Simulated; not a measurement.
# Mn2F4, r2SCAN0: a self-consistent calculation at fixed positions

Program: an electronic-structure code (development build), plane waves with its own PAW datasets. The cell is a known structure type with other elements put in, at an estimated volume. It was generated, and needn't be a real material.

## Input

Lengths are in Å, energies in eV and positions fractional. Keys for the starting density, mixing and convergence are left out.

```yaml
crystal:
  lattice:
    - [4.75813, 0.0, 0.0]
    - [0.0, 4.75813, 0.0]
    - [0.0, 0.0, 3.154898]
  atoms:
    - { symbol: Mn, position: [0.0, 0.0, 0.0], spin: 4.5 }
    - { symbol: Mn, position: [0.5, 0.5, 0.5], spin: -4.5 }
    - { symbol: F, position: [0.302, 0.302, 0.0], spin: 0.0 }
    - { symbol: F, position: [0.198, 0.802, 0.5], spin: 0.0 }
    - { symbol: F, position: [0.698, 0.698, 0.0], spin: 0.0 }
    - { symbol: F, position: [0.802, 0.198, 0.5], spin: 0.0 }
kpoints:
  mp_grid: { grid: [2, 2, 3], shift: [0, 0, 0] }
magnetization:
  spin_polarized: true
scf:
  occupations: { method: fermi_dirac }
hamiltonian:
  pseudopotentials: { kind: paw }
  xc: r2scan0
basis:
  ecutwfc: 500
```

## Result

The hybrid ran on the mesh above. Its free energy and density were then corrected to a 4×4×6 mesh, by adding the change that an r2SCAN run showed between the two meshes.

- Free energy: -11049.7361 eV per cell, -1841.6227 eV per atom (its zero depends on the PAW datasets)
- Valence electrons: 58
- k-points at the start of the run: 6
- Spin: collinear
- Total spin moment of the cell: about 0.0 μB

Electrons near each atom are the smooth valence density's integral over a sphere (radii in Å: Mn 1.40, F 0.96). The spheres may overlap, only waves up to 11 Å⁻¹ are summed, and the values aren't ionic charges. The spin moments are the program's own, from other spheres that don't overlap.

| Atom | Electrons | Spin moment, μB |
|---|---|---|
| Mn 1 | 14.37 | 4.21 |
| Mn 2 | 14.37 | -4.21 |
| F 3 | 6.83 | -0.03 |
| F 4 | 6.83 | 0.03 |
| F 5 | 6.83 | -0.03 |
| F 6 | 6.83 | 0.03 |

Long-wave Fourier components of the smooth valence density, as its integral over the cell times exp(-iG·r), in electrons:

| h k l | d, Å | Re | Im |
|---|---|---|---|
| 1 1 0 | 3.365 | 24.3 | 0.00 |
| 1 -1 0 | 3.365 | 24.3 | 0.00 |
| 0 1 1 | 2.629 | 12.5 | 0.00 |
| 0 1 -1 | 2.629 | 12.5 | 0.00 |
| 1 0 1 | 2.629 | 12.5 | 0.00 |
| 1 0 -1 | 2.629 | 12.5 | 0.00 |
| 0 2 0 | 2.379 | 2.80 | 0.00 |
| 2 0 0 | 2.379 | 2.80 | 0.00 |
| 1 1 1 | 2.301 | -16.6 | 0.00 |
| 1 1 -1 | 2.301 | -16.6 | 0.00 |
| 1 -1 1 | 2.301 | 16.6 | 0.00 |
| 1 -1 -1 | 2.301 | 16.6 | 0.00 |
| 1 2 0 | 2.128 | 9.92 | 0.00 |
| 1 -2 0 | 2.128 | -9.92 | 0.00 |

This state isn't known to be the ground state.
